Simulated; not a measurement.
# F2Ba2O2PdB, r2SCAN with spin-orbit coupling: a self-consistent calculation at fixed positions

Program: an electronic-structure code (development build), plane waves with its own PAW datasets. The cell is a crystal's, with a point defect. It was generated, and needn't be a real material.

## Input

Lengths are in Å, energies in eV and positions fractional. Keys for the starting density, mixing and convergence are left out.

```yaml
crystal:
  lattice:
    - [-0.009153, 4.107634, -0.03261]
    - [4.105788, -0.009153, -0.002998]
    - [2.053403, 2.104561, -6.97859]
  atoms:
    - { symbol: F, position: [0.756659, 0.220654, 0.51141] }
    - { symbol: F, position: [0.221301, 0.724966, 0.522005] }
    - { symbol: Ba, position: [0.357263, 0.352347, 0.277953] }
    - { symbol: Ba, position: [0.629205, 0.634677, 0.702082] }
    - { symbol: O, position: [0.503046, 0.981654, 0.000673] }
    - { symbol: O, position: [0.992868, 0.475721, 0.000357] }
    - { symbol: Pd, position: [0.015008, 0.057871, 0.971143], spin: 1, spin_axis: [0.27116, 0.27791, -0.92154] }
    - { symbol: B, position: [0.083861, 0.207249, 0.667586] }
kpoints:
  mp_grid: { grid: [5, 5, 3], shift: [0.0, 0.5, 0.5] }
magnetization:
  noncollinear: true
  spin_orbit: true
scf:
  occupations: { method: fermi_dirac }
hamiltonian:
  pseudopotentials: { kind: paw_fr }
  xc: r2scan
total_charge: 2
basis:
  ecutwfc: 500
```

## Result

- Free energy: -21815.9484 eV per cell, -2726.9935 eV per atom (its zero depends on the PAW datasets)
- Energy extrapolated to zero smearing: -21815.8994 eV per cell
- Valence electrons: 65
- k-points at the start of the run: 75
- Spin: spinor wavefunctions
- Total spin moment of the cell: about (0.3, 0.3, -0.9) μB

Electrons near each atom are the smooth valence density's integral over a sphere (radii in Å: F 0.96, Ba 1.40, O 0.95, Pd 1.40, B 1.15). The spheres may overlap, only waves up to 11 Å⁻¹ are summed, and the values aren't ionic charges. The spin moments are the program's own, under a smooth weight round each atom that overlaps its neighbours', so an atom can show some of a neighbour's spin and they needn't add up to the total.

| Atom | Electrons | Spin moment (x, y, z), μB |
|---|---|---|
| F 1 | 6.71 | 0.01, 0.01, -0.05 |
| F 2 | 6.72 | 0.01, 0.01, -0.05 |
| Ba 3 | 7.30 | 0.00, 0.00, -0.01 |
| Ba 4 | 7.44 | 0.00, 0.00, 0.00 |
| O 5 | 5.53 | 0.03, 0.03, -0.10 |
| O 6 | 5.62 | 0.08, 0.09, -0.29 |
| Pd 7 | 17.55 | 0.07, 0.07, -0.24 |
| B 8 | 2.16 | 0.05, 0.05, -0.16 |

Long-wave Fourier components of the smooth valence density, as its integral over the cell times exp(-iG·r), in electrons:

| h k l | d, Å | Re | Im |
|---|---|---|---|
| 0 0 1 | 6.960 | 9.23 | 6.27 |
| 1 0 1 | 3.956 | 6.59 | 2.63 |
| 0 1 1 | 3.940 | 7.72 | -2.14 |
| 0 1 0 | 3.936 | 6.77 | -6.87 |
| 1 0 0 | 3.922 | 9.37 | -2.05 |
| 0 0 2 | 3.480 | 24.4 | -0.11 |
| 1 0 2 | 3.100 | 17.4 | 4.09 |
| 0 1 2 | 3.077 | 18.0 | 1.27 |
| 0 1 -1 | 3.072 | 15.5 | -6.14 |
| 1 0 -1 | 3.051 | 14.8 | -3.90 |
| 1 -1 0 | 2.910 | -1.21 | 5.87 |
| 1 1 1 | 2.897 | -1.11 | -4.58 |
| 1 -1 1 | 2.695 | 8.96 | 3.88 |
| 1 1 2 | 2.687 | 10.3 | -1.42 |

This state isn't known to be the ground state.
